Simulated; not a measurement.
# P2K6, r2SCANh: a self-consistent calculation at fixed positions

Program: an electronic-structure code (development build), plane waves with its own PAW datasets. The cell is strained, with displaced atoms. It was generated, and needn't be a real material.

## Input

Lengths are in Å, energies in eV and positions fractional. Keys for the starting density, mixing and convergence are left out.

```yaml
crystal:
  lattice:
    - [3.084185, 5.121024, 0.034409]
    - [-2.813975, 4.965019, 0.096448]
    - [-0.109557, 0.133418, 10.291529]
  atoms:
    - { symbol: P, position: [0.328779, 0.346685, 0.240106] }
    - { symbol: P, position: [0.66429, 0.661339, 0.754185] }
    - { symbol: K, position: [0.341703, 0.345327, 0.580733] }
    - { symbol: K, position: [0.652016, 0.65235, 0.076903] }
    - { symbol: K, position: [0.33802, 0.344407, 0.920944] }
    - { symbol: K, position: [0.654074, 0.661746, 0.418563] }
    - { symbol: K, position: [0.986771, 0.987338, 0.25384] }
    - { symbol: K, position: [0.998878, 0.013595, 0.745582] }
kpoints:
  mp_grid: { grid: [2, 2, 1], shift: [0, 0, 0] }
magnetization:
  spin_polarized: false
scf:
  occupations: { method: fermi_dirac }
hamiltonian:
  pseudopotentials: { kind: paw }
  xc: r2scanh
total_charge: -1
basis:
  ecutwfc: 500
```

## Result

The hybrid ran on the mesh above. Its free energy and density were then corrected to a 4×4×2 mesh, by adding the change that an r2SCAN run showed between the two meshes.

- Free energy: -10770.6930 eV per cell, -1346.3366 eV per atom (its zero depends on the PAW datasets)
- Valence electrons: 65
- k-points at the start of the run: 4
- Spin: not polarised

Electrons near each atom are the smooth valence density's integral over a sphere (radii in Å: P 1.39, K 1.40). The spheres may overlap, only waves up to 11 Å⁻¹ are summed, and the values aren't ionic charges.

| Atom | Electrons |
|---|---|
| P 1 | 4.23 |
| P 2 | 4.23 |
| K 3 | 7.84 |
| K 4 | 7.85 |
| K 5 | 7.85 |
| K 6 | 7.84 |
| K 7 | 7.86 |
| K 8 | 7.86 |

Long-wave Fourier components of the smooth valence density, as its integral over the cell times exp(-iG·r), in electrons:

| h k l | d, Å | Re | Im |
|---|---|---|---|
| 0 0 1 | 10.287 | 0.12 | 0.07 |
| 1 0 0 | 5.208 | -5.42 | 0.20 |
| 0 0 2 | 5.144 | -6.73 | -0.20 |
| 1 1 0 | 5.036 | -0.36 | 0.43 |
| 0 1 0 | 4.970 | -5.77 | 0.15 |
| 1 0 -1 | 4.657 | -5.42 | -0.29 |
| 1 0 1 | 4.636 | 4.26 | -0.11 |
| 1 1 1 | 4.572 | -4.09 | -0.34 |
| 0 1 1 | 4.532 | 4.76 | -0.21 |
| 1 1 -1 | 4.476 | 3.43 | -0.01 |
| 0 1 -1 | 4.420 | -6.59 | -0.29 |
| 1 0 -2 | 3.670 | -15.5 | -0.69 |
| 1 0 2 | 3.649 | -16.6 | -0.45 |
| 1 1 2 | 3.648 | -13.6 | -1.10 |

This state isn't known to be the ground state.
